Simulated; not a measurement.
# F6PdZn, r2SCANh: a self-consistent calculation at fixed positions

Program: an electronic-structure code (development build), plane waves with its own PAW datasets. The cell is strained, with displaced atoms. It was generated, and needn't be a real material.

## Input

Lengths are in Å, energies in eV and positions fractional. Keys for the starting density, mixing and convergence are left out.

```yaml
crystal:
  lattice:
    - [2.468237, 4.22691, 0.004173]
    - [-2.472387, 4.229306, 0.00838]
    - [-0.002495, -2.812058, 4.539026]
  atoms:
    - { symbol: F, position: [0.223112, 0.65088, 0.769445] }
    - { symbol: F, position: [0.889414, 0.255807, 0.772238] }
    - { symbol: F, position: [0.63083, 0.914797, 0.792797] }
    - { symbol: F, position: [0.757162, 0.324626, 0.185299] }
    - { symbol: F, position: [0.126491, 0.742616, 0.245364] }
    - { symbol: F, position: [0.37149, 0.102191, 0.247248] }
    - { symbol: Pd, position: [0.982543, 0.996556, 0.989663] }
    - { symbol: Zn, position: [0.461157, 0.500793, 0.479726] }
kpoints:
  mp_grid: { grid: [3, 3, 2], shift: [0, 0, 0] }
magnetization:
  spin_polarized: false
scf:
  occupations: { method: fermi_dirac }
hamiltonian:
  pseudopotentials: { kind: paw }
  xc: r2scanh
basis:
  ecutwfc: 500
```

## Result

The hybrid ran on the mesh above. Its free energy and density were then corrected to a 5×5×4 mesh, by adding the change that an r2SCAN run showed between the two meshes.

- Free energy: -15162.8972 eV per cell, -1895.3621 eV per atom (its zero depends on the PAW datasets)
- Valence electrons: 72
- k-points at the start of the run: 10
- Spin: not polarised

Electrons near each atom are the smooth valence density's integral over a sphere (radii in Å: F 0.96, Pd 1.40, Zn 1.40). The spheres may overlap, only waves up to 11 Å⁻¹ are summed, and the values aren't ionic charges.

| Atom | Electrons |
|---|---|
| F 1 | 6.88 |
| F 2 | 6.76 |
| F 3 | 6.89 |
| F 4 | 7.00 |
| F 5 | 6.81 |
| F 6 | 6.79 |
| Pd 7 | 19.86 |
| Zn 8 | 11.70 |

Long-wave Fourier components of the smooth valence density, as its integral over the cell times exp(-iG·r), in electrons:

| h k l | d, Å | Re | Im |
|---|---|---|---|
| 0 0 1 | 4.543 | 10.6 | -0.17 |
| 0 1 0 | 4.076 | 7.41 | -0.70 |
| 1 0 0 | 4.070 | 6.17 | -1.19 |
| 1 1 -1 | 4.035 | 6.19 | -0.28 |
| 1 0 -1 | 3.615 | 26.7 | 3.41 |
| 0 1 -1 | 3.612 | 25.8 | -2.38 |
| 1 1 0 | 3.598 | 26.7 | 5.49 |
| 0 1 1 | 2.667 | 14.1 | -0.03 |
| 1 0 1 | 2.662 | 12.7 | 8.47 |
| 1 1 -2 | 2.649 | 16.4 | 1.83 |
| 1 -1 0 | 2.470 | -0.41 | 3.12 |
| 1 2 -1 | 2.449 | 6.76 | 1.55 |
| 2 1 -1 | 2.447 | 3.49 | 3.57 |
| 1 0 -2 | 2.297 | -1.67 | 2.68 |

This state isn't known to be the ground state.
